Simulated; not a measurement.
# Cr6Pt2, r2SCAN with spin-orbit coupling: a self-consistent calculation at fixed positions

Program: an electronic-structure code (development build), plane waves with its own PAW datasets. The cell is strained, with displaced atoms. It was generated, and needn't be a real material.

## Input

Lengths are in Å, energies in eV and positions fractional. Keys for the starting density, mixing and convergence are left out.

```yaml
crystal:
  lattice:
    - [4.58604, -0.084579, 0.160292]
    - [-0.084579, 4.780538, 0.024257]
    - [0.160292, 0.024257, 4.872552]
  atoms:
    - { symbol: Cr, position: [0.247087, 0.992175, 0.504388] }
    - { symbol: Cr, position: [0.509577, 0.741959, 0.992762] }
    - { symbol: Cr, position: [0.760693, 0.99813, 0.493669] }
    - { symbol: Cr, position: [0.488044, 0.246522, 0.020469] }
    - { symbol: Cr, position: [0.985771, 0.5011, 0.752095] }
    - { symbol: Cr, position: [0.005577, 0.506787, 0.249151] }
    - { symbol: Pt, position: [0.999579, 0.995133, 0.99848] }
    - { symbol: Pt, position: [0.497964, 0.494389, 0.507341] }
kpoints:
  mp_grid: { grid: [4, 4, 4], shift: [0.5, 0.0, 0.5] }
magnetization:
  noncollinear: true
  spin_orbit: true
scf:
  occupations: { method: methfessel_paxton, width: 0.2776 }
hamiltonian:
  pseudopotentials: { kind: paw_fr }
  xc: r2scan
basis:
  ecutwfc: 500
```

## Result

- Free energy: -45311.7830 eV per cell, -5663.9729 eV per atom (its zero depends on the PAW datasets)
- Energy extrapolated to zero smearing: -45311.7778 eV per cell
- Valence electrons: 120
- k-points at the start of the run: 32
- Spin: spinor wavefunctions, with every site's spin moment under 0.01 μB

Electrons near each atom are the smooth valence density's integral over a sphere (radii in Å: Cr 1.40, Pt 1.40). The spheres may overlap, only waves up to 11 Å⁻¹ are summed, and the values aren't ionic charges.

| Atom | Electrons |
|---|---|
| Cr 1 | 13.71 |
| Cr 2 | 13.66 |
| Cr 3 | 13.70 |
| Cr 4 | 13.65 |
| Cr 5 | 13.64 |
| Cr 6 | 13.63 |
| Pt 7 | 17.35 |
| Pt 8 | 17.32 |

Long-wave Fourier components of the smooth valence density, as the integral over the cell of the density times exp(-iG·r), in electrons:

| h k l | d, Å | Re | Im |
|---|---|---|---|
| 0 0 1 | 4.864 | 0.14 | -0.31 |
| 0 1 0 | 4.778 | -0.36 | 1.22 |
| 1 0 0 | 4.576 | 0.99 | 0.29 |
| 1 0 1 | 3.452 | 2.58 | 0.42 |
| 0 1 1 | 3.429 | 1.93 | -0.39 |
| 0 1 -1 | 3.388 | 4.66 | 0.87 |
| 1 -1 0 | 3.367 | 5.91 | -1.73 |
| 1 1 0 | 3.246 | 3.70 | 0.86 |
| 1 0 -1 | 3.225 | 3.56 | -0.26 |
| 1 -1 1 | 2.824 | 0.73 | 0.55 |
| 1 1 1 | 2.773 | 1.35 | 0.40 |
| 1 -1 -1 | 2.716 | 0.98 | -0.56 |
| 1 1 -1 | 2.632 | -5.49 | -0.89 |
| 0 0 2 | 2.432 | 32.8 | -1.61 |

A later search on this cell and these settings reached a state 369 meV per atom lower, so the state above isn't the ground state.
